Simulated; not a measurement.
# BaMg2Li2Si2, a composed functional: a self-consistent calculation at fixed positions

Program: an electronic-structure code (development build), plane waves with its own PAW datasets. The cell matches entry 8101152 of the Crystallography Open Database, at 1.044 times its volume per atom.

## Input

Lengths are in Å, energies in eV and positions fractional. Keys for the starting density, mixing and convergence are left out.

```yaml
crystal:
  lattice:
    - [2.32192662, 1.34056012, 8.80891688]
    - [-2.32192662, 1.34056012, 8.80891688]
    - [0.0, -2.68113039, 8.80891688]
  atoms:
    - { symbol: Ba, position: [0.0, 0.0, 0.0] }
    - { symbol: Mg, position: [0.86439, 0.86439, 0.86439] }
    - { symbol: Mg, position: [0.13561, 0.13561, 0.13561] }
    - { symbol: Li, position: [0.42941, 0.42941, 0.42941] }
    - { symbol: Li, position: [0.57059, 0.57059, 0.57059] }
    - { symbol: Si, position: [0.7579, 0.7579, 0.7579] }
    - { symbol: Si, position: [0.2421, 0.2421, 0.2421] }
kpoints:
  mp_grid: { grid: [5, 5, 5], shift: [0.5, 0.5, 0.5] }
magnetization:
  spin_polarized: false
scf:
  occupations: { method: fermi_dirac }
  lower_state_search: "off"
hamiltonian:
  pseudopotentials: { kind: paw }
  xc: { exchange: slater, correlation: lyp }
basis:
  ecutwfc: 420
```

## Result

- Free energy: -11081.3758 eV per cell, -1583.0537 eV per atom (its zero depends on the PAW datasets)
- Energy extrapolated to zero smearing: -11081.3514 eV per cell
- Valence electrons: 44
- k-points at the start of the run: 19
- Spin: not polarised

Electrons near each atom are the smooth valence density's integral over a sphere (radii in Å: Ba 1.40, Mg 1.40, Li 1.40, Si 1.40). The spheres may overlap, only waves up to 11 Å⁻¹ are summed, and the values aren't ionic charges.

| Atom | Electrons |
|---|---|
| Ba 1 | 7.33 |
| Mg 2 | 8.93 |
| Mg 3 | 8.93 |
| Li 4 | 2.75 |
| Li 5 | 2.75 |
| Si 6 | 3.11 |
| Si 7 | 3.11 |

Long-wave Fourier components of the smooth valence density, as its integral over the cell times exp(-iG·r), in electrons:

| h k l | d, Å | Re | Im |
|---|---|---|---|
| 1 1 1 | 8.809 | -9.52 | 0.00 |
| 2 2 2 | 4.404 | 3.53 | 0.00 |
| 0 1 0 | 3.976 | 11.9 | 0.00 |
| 1 0 0 | 3.976 | 11.9 | 0.00 |
| 0 0 1 | 3.976 | 11.9 | 0.00 |
| 0 1 1 | 3.847 | 1.67 | 0.00 |
| 1 0 1 | 3.847 | 1.67 | 0.00 |
| 1 1 0 | 3.847 | 1.67 | 0.00 |
| 1 1 2 | 3.435 | -7.98 | 0.00 |
| 1 2 1 | 3.435 | -7.98 | 0.00 |
| 2 1 1 | 3.435 | -7.98 | 0.00 |
| 1 2 2 | 3.200 | 0.39 | 0.00 |
| 2 1 2 | 3.200 | 0.39 | 0.00 |
| 2 2 1 | 3.200 | 0.39 | 0.00 |

This state isn't known to be the ground state.
